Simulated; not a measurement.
# Ba8O8, PBE +U: a self-consistent calculation at fixed positions

Program: an electronic-structure code (development build), plane waves with its own PAW datasets. The cell is a crystal's, with a point defect. It was generated, and needn't be a real material.

## Input

Lengths are in Å, energies in eV and positions fractional. Keys for the starting density, mixing and convergence are left out.

```yaml
crystal:
  lattice:
    - [0.0, 5.48654702, 5.48654702]
    - [5.48654702, 0.0, 5.48654702]
    - [5.48654702, 5.48654702, 0.0]
  atoms:
    - { symbol: Ba, position: [0.0, 0.0, 0.0] }
    - { symbol: Ba, position: [0.009801066, 0.009801066, 0.490198934] }
    - { symbol: Ba, position: [0.009801066, 0.490198934, 0.009801066] }
    - { symbol: Ba, position: [0.009801066, 0.490198934, 0.490198934] }
    - { symbol: Ba, position: [0.490198934, 0.009801066, 0.009801066] }
    - { symbol: Ba, position: [0.490198934, 0.009801066, 0.490198934] }
    - { symbol: Ba, position: [0.490198934, 0.490198934, 0.009801066] }
    - { symbol: Ba, position: [0.5, 0.5, 0.5] }
    - { symbol: O, position: [0.25, 0.25, 0.25] }
    - { symbol: O, position: [0.25, 0.25, 0.75] }
    - { symbol: O, position: [0.25, 0.75, 0.25] }
    - { symbol: O, position: [0.25, 0.75, 0.75] }
    - { symbol: O, position: [0.75, 0.25, 0.25] }
    - { symbol: O, position: [0.75, 0.25, 0.75] }
    - { symbol: O, position: [0.75, 0.75, 0.25] }
    - { symbol: O, position: [0.75, 0.75, 0.75], spin: 1.0 }
kpoints:
  mp_grid: { grid: [3, 3, 3], shift: [0.0, 0.0, 0.0] }
magnetization:
  spin_polarized: true
scf:
  occupations: { method: fermi_dirac }
hamiltonian:
  pseudopotentials: { kind: paw }
  xc: pbe
  hubbard:
    projectors: all-electron-ortho-atomic
    sites: [{ species: O, l: p, u_eff: 6.27 }]
basis:
  ecutwfc: 420
total_charge: 1
```

## Result

- Free energy: -52152.7436 eV per cell, -3259.5465 eV per atom (its zero depends on the PAW datasets)
- Energy extrapolated to zero smearing: -52152.7436 eV per cell
- Valence electrons: 127
- k-points at the start of the run: 14 (the crystal's symmetry wasn't imposed)
- Spin: collinear
- Total spin moment of the cell: about 1.0 μB

Electrons near each atom are the smooth valence density's integral over a sphere (radii in Å: Ba 1.40, O 0.95). The spheres may overlap, only waves up to 11 Å⁻¹ are summed, and the values aren't ionic charges. The spin moments are the program's own, from other spheres that don't overlap.

| Atom | Electrons | Spin moment, μB |
|---|---|---|
| Ba 1 | 7.40 | 0.00 |
| Ba 2 | 7.39 | 0.00 |
| Ba 3 | 7.39 | 0.00 |
| Ba 4 | 7.39 | 0.00 |
| Ba 5 | 7.39 | 0.00 |
| Ba 6 | 7.39 | 0.00 |
| Ba 7 | 7.39 | 0.00 |
| Ba 8 | 7.40 | 0.00 |
| O 9 | 5.73 | 0.01 |
| O 10 | 5.67 | 0.00 |
| O 11 | 5.67 | 0.00 |
| O 12 | 5.67 | 0.00 |
| O 13 | 5.67 | 0.00 |
| O 14 | 5.67 | 0.00 |
| O 15 | 5.67 | 0.00 |
| O 16 | 5.44 | 0.92 |

Long-wave Fourier components of the smooth valence density, as its integral over the cell times exp(-iG·r), in electrons:

| h k l | d, Å | Re | Im |
|---|---|---|---|
| 0 0 1 | 6.335 | 0.00 | -2.96 |
| 0 1 0 | 6.335 | 0.00 | -3.01 |
| 1 0 0 | 6.335 | 0.00 | -3.01 |
| 1 1 1 | 6.335 | 0.00 | 3.01 |
| 0 1 1 | 5.487 | 0.37 | 0.00 |
| 1 0 1 | 5.487 | 0.37 | 0.00 |
| 1 1 0 | 5.487 | 0.37 | 0.00 |
| 0 1 -1 | 3.880 | -0.09 | 0.00 |
| 1 0 -1 | 3.880 | -0.09 | 0.00 |
| 1 1 2 | 3.880 | -0.09 | 0.00 |
| 1 2 1 | 3.880 | -0.23 | 0.00 |
| 1 -1 0 | 3.880 | -0.23 | 0.00 |
| 2 1 1 | 3.880 | -0.23 | 0.00 |
| 0 1 2 | 3.308 | 0.00 | -0.34 |

This state isn't known to be the ground state.
